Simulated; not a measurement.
# N3Ca3B, PBE: a self-consistent calculation at fixed positions

Program: an electronic-structure code (development build), plane waves with its own PAW datasets. The cell matches entry 1511018 of the Crystallography Open Database, at 1.029 times its volume per atom.

## Input

Lengths are in Å, energies in eV and positions fractional. Keys for the starting density, mixing and convergence are left out.

```yaml
crystal:
  lattice:
    - [3.58371464, 0.0, 0.0]
    - [0.0, 3.58371464, 0.0]
    - [0.0, 0.0, 8.29300686]
  atoms:
    - { symbol: "N", position: [0.0, 0.0, 0.3354] }
    - { symbol: "N", position: [0.0, 0.0, 0.6646] }
    - { symbol: Ca, position: [0.5, 0.5, 0.2778] }
    - { symbol: Ca, position: [0.5, 0.5, 0.7222] }
    - { symbol: "N", position: [0.5, 0.5, 0.0] }
    - { symbol: Ca, position: [0.0, 0.0, 0.0] }
    - { symbol: B, position: [0.0, 0.0, 0.5] }
kpoints:
  mp_grid: { grid: [5, 5, 2], shift: [0.0, 0.0, 0.5] }
magnetization:
  spin_polarized: false
scf:
  occupations: { method: fermi_dirac }
hamiltonian:
  pseudopotentials: { kind: paw }
  xc: pbe
basis:
  ecutwfc: 420
```

## Result

- Free energy: -6765.9849 eV per cell, -966.5693 eV per atom (its zero depends on the PAW datasets)
- Energy extrapolated to zero smearing: -6765.9837 eV per cell
- Valence electrons: 48
- k-points at the start of the run: 6
- Spin: not polarised

Electrons near each atom are the smooth valence density's integral over a sphere (radii in Å: N 1.02, Ca 1.40, B 1.15). The spheres may overlap, only waves up to 11 Å⁻¹ are summed, and the values aren't ionic charges.

| Atom | Electrons |
|---|---|
| N 1 | 5.05 |
| N 2 | 5.05 |
| Ca 3 | 8.60 |
| Ca 4 | 8.60 |
| N 5 | 4.74 |
| Ca 6 | 8.56 |
| B 7 | 4.26 |

Long-wave Fourier components of the smooth valence density, as its integral over the cell times exp(-iG·r), in electrons:

| h k l | d, Å | Re | Im |
|---|---|---|---|
| 0 0 1 | 8.293 | 3.31 | 0.00 |
| 0 0 2 | 4.146 | -4.00 | 0.00 |
| 0 1 0 | 3.584 | -0.94 | 0.00 |
| 1 0 0 | 3.584 | -0.94 | 0.00 |
| 0 1 1 | 3.290 | -1.05 | 0.00 |
| 0 1 -1 | 3.290 | -1.05 | 0.00 |
| 1 0 1 | 3.290 | -1.05 | 0.00 |
| 1 0 -1 | 3.290 | -1.05 | 0.00 |
| 0 0 3 | 2.764 | 19.6 | 0.00 |
| 0 1 2 | 2.711 | 9.76 | 0.00 |
| 0 1 -2 | 2.711 | 9.76 | 0.00 |
| 1 0 2 | 2.711 | 9.76 | 0.00 |
| 1 0 -2 | 2.711 | 9.76 | 0.00 |
| 1 1 0 | 2.534 | 24.3 | 0.00 |

This state isn't known to be the ground state.
